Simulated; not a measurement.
# P2Cu2Th, a composed functional: a self-consistent calculation at fixed positions

Program: an electronic-structure code (development build), plane waves with its own PAW datasets. The cell is strained, with displaced atoms. It was generated, and needn't be a real material.

## Input

Lengths are in Å, energies in eV and positions fractional. Keys for the starting density, mixing and convergence are left out.

```yaml
crystal:
  lattice:
    - [2.061549, 3.585329, 0.014405]
    - [-2.059537, 3.584168, 0.008539]
    - [0.009422, 0.021275, 6.630135]
  atoms:
    - { symbol: P, position: [0.299547, 0.363847, 0.271439] }
    - { symbol: P, position: [0.636101, 0.682387, 0.746819] }
    - { symbol: Cu, position: [0.389897, 0.315288, 0.649644] }
    - { symbol: Cu, position: [0.584013, 0.671802, 0.37847] }
    - { symbol: Th, position: [0.957731, 0.075531, 0.004723] }
kpoints:
  mp_grid: { grid: [5, 5, 3], shift: [0.5, 0.5, 0.0] }
magnetization:
  spin_polarized: false
scf:
  occupations: { method: fermi_dirac }
  lower_state_search: "off"
hamiltonian:
  pseudopotentials: { kind: paw }
  xc:
    exchange: { pbe: { weight: 1.0, kappa: 1.211, mu: 0.1558 } }
    correlation: { pbe: { weight: 1.0, beta: 0.0514 } }
basis:
  ecutwfc: 420
```

## Result

- Free energy: -27828.9705 eV per cell, -5565.7941 eV per atom (its zero depends on the PAW datasets)
- Energy extrapolated to zero smearing: -27828.9684 eV per cell
- Valence electrons: 60
- k-points at the start of the run: 38
- Spin: not polarised

Electrons near each atom are the smooth valence density's integral over a sphere (radii in Å: P 1.39, Cu 1.40, Th 1.40). The spheres may overlap, only waves up to 11 Å⁻¹ are summed, and the values aren't ionic charges.

| Atom | Electrons |
|---|---|
| P 1 | 4.68 |
| P 2 | 4.74 |
| Cu 3 | 18.60 |
| Cu 4 | 18.58 |
| Th 5 | 8.54 |

Long-wave Fourier components of the smooth valence density, as its integral over the cell times exp(-iG·r), in electrons:

| h k l | d, Å | Re | Im |
|---|---|---|---|
| 0 0 1 | 6.630 | -14.8 | 1.83 |
| 1 1 0 | 3.585 | -2.11 | -1.85 |
| 1 0 0 | 3.574 | -22.9 | -1.21 |
| 0 1 0 | 3.572 | -11.6 | -2.58 |
| 0 0 2 | 3.315 | -3.71 | 0.95 |
| 1 1 1 | 3.162 | -11.3 | -1.66 |
| 1 0 1 | 3.153 | 29.5 | 0.30 |
| 0 1 1 | 3.146 | 29.1 | -2.76 |
| 1 1 -1 | 3.145 | 25.3 | 4.11 |
| 0 1 -1 | 3.144 | -4.37 | -3.60 |
| 1 0 -1 | 3.138 | 10.6 | 2.66 |
| 1 1 2 | 2.442 | 29.1 | -2.00 |
| 1 0 2 | 2.437 | -8.47 | 1.69 |
| 0 1 2 | 2.431 | -18.3 | 1.46 |

This state isn't known to be the ground state.
